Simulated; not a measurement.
# HgLuO6H3, PBE: a self-consistent calculation at fixed positions

Program: an electronic-structure code (development build), plane waves with its own PAW datasets. The cell is a known structure type with other elements put in, at an estimated volume, with no exact symmetry. It was generated, and needn't be a real material.

## Input

Lengths are in Å, energies in eV and positions fractional. Keys for the starting density, mixing and convergence are left out.

```yaml
crystal:
  lattice:
    - [4.570619, 0.0, 0.0]
    - [2.224381, 4.532313, 0.0]
    - [1.249632, 1.868911, 4.837053]
  atoms:
    - { symbol: Hg, position: [0.0, 0.0, 0.0] }
    - { symbol: Lu, position: [0.52212, 0.52248, 0.48254] }
    - { symbol: O, position: [0.7799, 0.4264, 0.7348] }
    - { symbol: O, position: [0.5422, 0.89, 0.3179] }
    - { symbol: O, position: [0.5049, 0.1288, 0.6672] }
    - { symbol: H, position: [0.692883, 0.131804, 0.69924] }
    - { symbol: O, position: [0.271, 0.5785, 0.2407] }
    - { symbol: O, position: [0.87, 0.3415, 0.2739] }
    - { symbol: H, position: [0.938767, 0.269294, 0.44834] }
    - { symbol: O, position: [0.1726, 0.6679, 0.7013] }
    - { symbol: H, position: [0.208726, 0.547688, 0.885459] }
kpoints:
  mp_grid: { grid: [5, 4, 4], shift: [0.5, 0.0, 0.0] }
magnetization:
  spin_polarized: false
scf:
  occupations: { method: fermi_dirac }
  lower_state_search: "off"
hamiltonian:
  pseudopotentials: { kind: paw }
  xc: pbe
basis:
  ecutwfc: 420
```

## Result

- Free energy: -31979.4470 eV per cell, -2907.2225 eV per atom (its zero depends on the PAW datasets)
- Energy extrapolated to zero smearing: -31979.3313 eV per cell
- Valence electrons: 84
- k-points at the start of the run: 42
- Spin: not polarised

Electrons near each atom are the smooth valence density's integral over a sphere (radii in Å: Hg 1.40, Lu 1.40, O 0.95, H 0.66). The spheres may overlap, only waves up to 11 Å⁻¹ are summed, and the values aren't ionic charges.

| Atom | Electrons |
|---|---|
| Hg 1 | 18.82 |
| Lu 2 | 26.60 |
| O 3 | 5.80 |
| O 4 | 5.66 |
| O 5 | 5.90 |
| H 6 | 1.29 |
| O 7 | 5.76 |
| O 8 | 5.95 |
| H 9 | 1.25 |
| O 10 | 5.97 |
| H 11 | 1.19 |

Long-wave Fourier components of the smooth valence density, as its integral over the cell times exp(-iG·r), in electrons:

| h k l | d, Å | Re | Im |
|---|---|---|---|
| 0 0 1 | 4.837 | -12.7 | -1.79 |
| 0 1 0 | 4.228 | -11.9 | 1.75 |
| 1 0 0 | 4.095 | -7.97 | 3.72 |
| 0 1 1 | 3.970 | 34.4 | 0.26 |
| 1 1 0 | 3.760 | 33.7 | -4.49 |
| 1 1 1 | 3.726 | -8.42 | 4.54 |
| 1 0 1 | 3.225 | 32.7 | -1.72 |
| 1 0 -1 | 3.035 | 32.6 | -5.69 |
| 0 1 -1 | 2.732 | 23.3 | -3.05 |
| 1 1 -1 | 2.540 | 3.25 | 4.70 |
| 0 1 2 | 2.529 | 0.62 | -0.36 |
| 1 1 2 | 2.510 | 29.8 | -2.30 |
| 1 2 1 | 2.502 | 17.6 | -2.92 |
| 1 -1 0 | 2.497 | 8.46 | 2.62 |

This state isn't known to be the ground state.
